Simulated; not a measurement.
# Ca2, PBEsol: a self-consistent calculation at fixed positions

Program: an electronic-structure code (development build), plane waves with its own PAW datasets. The cell is a known structure type with other elements put in, then strained and with its atoms displaced. It was generated, and needn't be a real material.

## Input

Lengths are in Å, energies in eV and positions fractional. Keys for the starting density, mixing and convergence are left out.

```yaml
crystal:
  lattice:
    - [1.952799, 3.113668, -0.076386]
    - [-1.834683, 3.045474, -0.077]
    - [0.000964, -0.139021, 5.601429]
  atoms:
    - { symbol: Ca, position: [0.455206, 0.268249, 0.249395] }
    - { symbol: Ca, position: [0.70487, 0.6299, 0.770286] }
kpoints:
  mp_grid: { grid: [6, 6, 3], shift: [0.5, 0.5, 0.0] }
magnetization:
  spin_polarized: false
scf:
  occupations: { method: fermi_dirac }
  lower_state_search: "off"
hamiltonian:
  pseudopotentials: { kind: paw }
  xc: pbesol
basis:
  ecutwfc: 420
```

## Result

- Free energy: -3587.1182 eV per cell, -1793.5591 eV per atom (its zero depends on the PAW datasets)
- Energy extrapolated to zero smearing: -3587.0781 eV per cell
- Valence electrons: 20
- k-points at the start of the run: 54
- Spin: not polarised

Electrons near each atom are the smooth valence density's integral over a sphere (radii in Å: Ca 1.40). The spheres may overlap, only waves up to 11 Å⁻¹ are summed, and the values aren't ionic charges.

| Atom | Electrons |
|---|---|
| Ca 1 | 8.48 |
| Ca 2 | 8.48 |

Long-wave Fourier components of the smooth valence density, as its integral over the cell times exp(-iG·r), in electrons:

| h k l | d, Å | Re | Im |
|---|---|---|---|
| 0 0 1 | 5.596 | 1.07 | -0.07 |
| 1 0 0 | 3.279 | -7.30 | 4.02 |
| 0 1 0 | 3.171 | -4.58 | -1.52 |
| 1 1 0 | 3.075 | -3.78 | 0.70 |
| 1 0 -1 | 2.860 | 6.37 | -3.01 |
| 1 0 1 | 2.799 | -6.65 | 4.22 |
| 0 0 2 | 2.798 | -10.3 | 1.28 |
| 0 1 -1 | 2.792 | 8.54 | 3.43 |
| 1 1 -1 | 2.753 | -9.85 | 1.20 |
| 0 1 1 | 2.728 | -9.25 | -2.44 |
| 1 1 1 | 2.640 | 8.90 | -2.22 |
| 1 0 -2 | 2.155 | 5.95 | -2.37 |
| 0 1 -2 | 2.127 | 3.82 | 1.82 |
| 1 1 -2 | 2.123 | 1.72 | -0.10 |

This state isn't known to be the ground state.
